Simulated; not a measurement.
# Br4S4, a composed functional: a self-consistent calculation at fixed positions

Program: an electronic-structure code (development build), plane waves with its own PAW datasets. The cell is a known structure type with other elements put in, at an estimated volume, with no exact symmetry. It was generated, and needn't be a real material.

## Input

Lengths are in Å, energies in eV and positions fractional. Keys for the starting density, mixing and convergence are left out.

```yaml
crystal:
  lattice:
    - [-13.60433038, 0.09781473, -0.06767127]
    - [0.03776559, -3.33208962, 2.57858602]
    - [-0.01145393, 3.38349975, 2.645121]
  atoms:
    - { symbol: Br, position: [0.857999, 0.99228, 0.026276] }
    - { symbol: Br, position: [0.164538, 0.030779, 0.948784] }
    - { symbol: Br, position: [0.654047, 0.510196, 0.581194] }
    - { symbol: Br, position: [0.331545, 0.591378, 0.463003] }
    - { symbol: S, position: [0.95086, 0.170923, 0.436939] }
    - { symbol: S, position: [0.05418, 0.406712, 0.154253] }
    - { symbol: S, position: [0.532436, 0.644487, 0.893205] }
    - { symbol: S, position: [0.445643, 0.933478, 0.727767] }
kpoints:
  mp_grid: { grid: [2, 5, 4], shift: [0.5, 0.5, 0.5] }
magnetization:
  spin_polarized: false
scf:
  occupations: { method: gaussian, width: 0.0793 }
  lower_state_search: "off"
hamiltonian:
  pseudopotentials: { kind: paw }
  xc: { exchange: { pbe: 0.82, slater: 0.18 }, correlation: pbe }
basis:
  ecutwfc: 420
```

## Result

- Free energy: -14611.5694 eV per cell, -1826.4462 eV per atom (its zero depends on the PAW datasets)
- Energy extrapolated to zero smearing: -14611.5694 eV per cell
- Valence electrons: 52
- k-points at the start of the run: 20
- Spin: not polarised

Electrons near each atom are the smooth valence density's integral over a sphere (radii in Å: Br 1.40, S 1.32). The spheres may overlap, only waves up to 11 Å⁻¹ are summed, and the values aren't ionic charges.

| Atom | Electrons |
|---|---|
| Br 1 | 6.14 |
| Br 2 | 6.05 |
| Br 3 | 6.16 |
| Br 4 | 6.08 |
| S 5 | 5.27 |
| S 6 | 5.22 |
| S 7 | 5.59 |
| S 8 | 5.48 |

Long-wave Fourier components of the smooth valence density, as its integral over the cell times exp(-iG·r), in electrons:

| h k l | d, Å | Re | Im |
|---|---|---|---|
| 1 0 0 | 13.603 | 0.42 | -1.81 |
| 2 0 0 | 6.801 | 7.38 | 1.02 |
| 3 0 0 | 4.534 | -0.47 | 1.81 |
| 0 0 1 | 4.163 | 1.49 | 3.23 |
| 0 1 0 | 4.083 | 0.40 | 1.14 |
| 1 0 1 | 3.982 | 4.34 | -10.6 |
| 1 0 -1 | 3.979 | 5.72 | 9.54 |
| 1 -1 0 | 3.929 | 5.30 | 9.75 |
| 1 1 0 | 3.893 | 7.45 | -11.0 |
| 2 0 1 | 3.552 | 3.23 | -2.82 |
| 2 0 -1 | 3.549 | -0.32 | -4.10 |
| 2 -1 0 | 3.527 | 1.50 | 7.20 |
| 2 1 0 | 3.475 | -1.39 | 4.91 |
| 4 0 0 | 3.401 | -4.86 | 1.40 |

This state isn't known to be the ground state.
